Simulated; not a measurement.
# NiS2, HSE06: a self-consistent calculation at fixed positions

Program: an electronic-structure code (development build), plane waves with its own PAW datasets. The cell is a known structure type with other elements put in, at an estimated volume. It was generated, and needn't be a real material.

## Input

Lengths are in Å, energies in eV and positions fractional. Keys for the starting density, mixing and convergence are left out.

```yaml
crystal:
  lattice:
    - [3.341313, 0.0, 0.0]
    - [-1.670657, 0.964556, 5.48641]
    - [1.670657, -2.893667, 0.0]
  atoms:
    - { symbol: Ni, position: [0.0, 0.0, 0.0] }
    - { symbol: S, position: [0.255, 0.765, 0.255] }
    - { symbol: S, position: [0.745, 0.235, 0.745] }
kpoints:
  mp_grid: { grid: [4, 2, 4], shift: [0, 0, 0] }
magnetization:
  spin_polarized: false
scf:
  occupations: { method: gaussian, width: 0.0162 }
hamiltonian:
  pseudopotentials: { kind: paw }
  xc: hse06
basis:
  ecutwfc: 420
```

## Result

The hybrid ran on the mesh above. Its free energy and density were then corrected to a 6×4×6 mesh, by adding the change that a PBE run showed between the two meshes.

- Free energy: -7643.1997 eV per cell, -2547.7332 eV per atom (its zero depends on the PAW datasets)
- Valence electrons: 30
- k-points at the start of the run: 14
- Spin: not polarised

Electrons near each atom are the smooth valence density's integral over a sphere (radii in Å: Ni 1.38, S 1.32). The spheres may overlap, only waves up to 11 Å⁻¹ are summed, and the values aren't ionic charges.

| Atom | Electrons |
|---|---|
| Ni 1 | 17.98 |
| S 2 | 5.24 |
| S 3 | 5.24 |

Long-wave Fourier components of the smooth valence density, as its integral over the cell times exp(-iG·r), in electrons:

| h k l | d, Å | Re | Im |
|---|---|---|---|
| 0 1 0 | 5.486 | 17.2 | 0.00 |
| 0 0 1 | 2.850 | 13.1 | 0.00 |
| 1 -1 1 | 2.850 | 13.1 | 0.00 |
| 1 0 0 | 2.850 | 13.1 | 0.00 |
| 0 2 0 | 2.743 | 8.71 | 0.00 |
| 0 1 -1 | 2.730 | 8.60 | 0.00 |
| 1 0 1 | 2.730 | 8.60 | 0.00 |
| 1 -1 0 | 2.730 | 8.60 | 0.00 |
| 0 1 1 | 2.367 | 14.8 | 0.00 |
| 1 1 0 | 2.367 | 14.8 | 0.00 |
| 1 -2 1 | 2.367 | 14.8 | 0.00 |
| 0 2 -1 | 2.173 | 10.7 | 0.00 |
| 1 1 1 | 2.173 | 10.7 | 0.00 |
| 1 -2 0 | 2.173 | 10.7 | 0.00 |

This state isn't known to be the ground state.
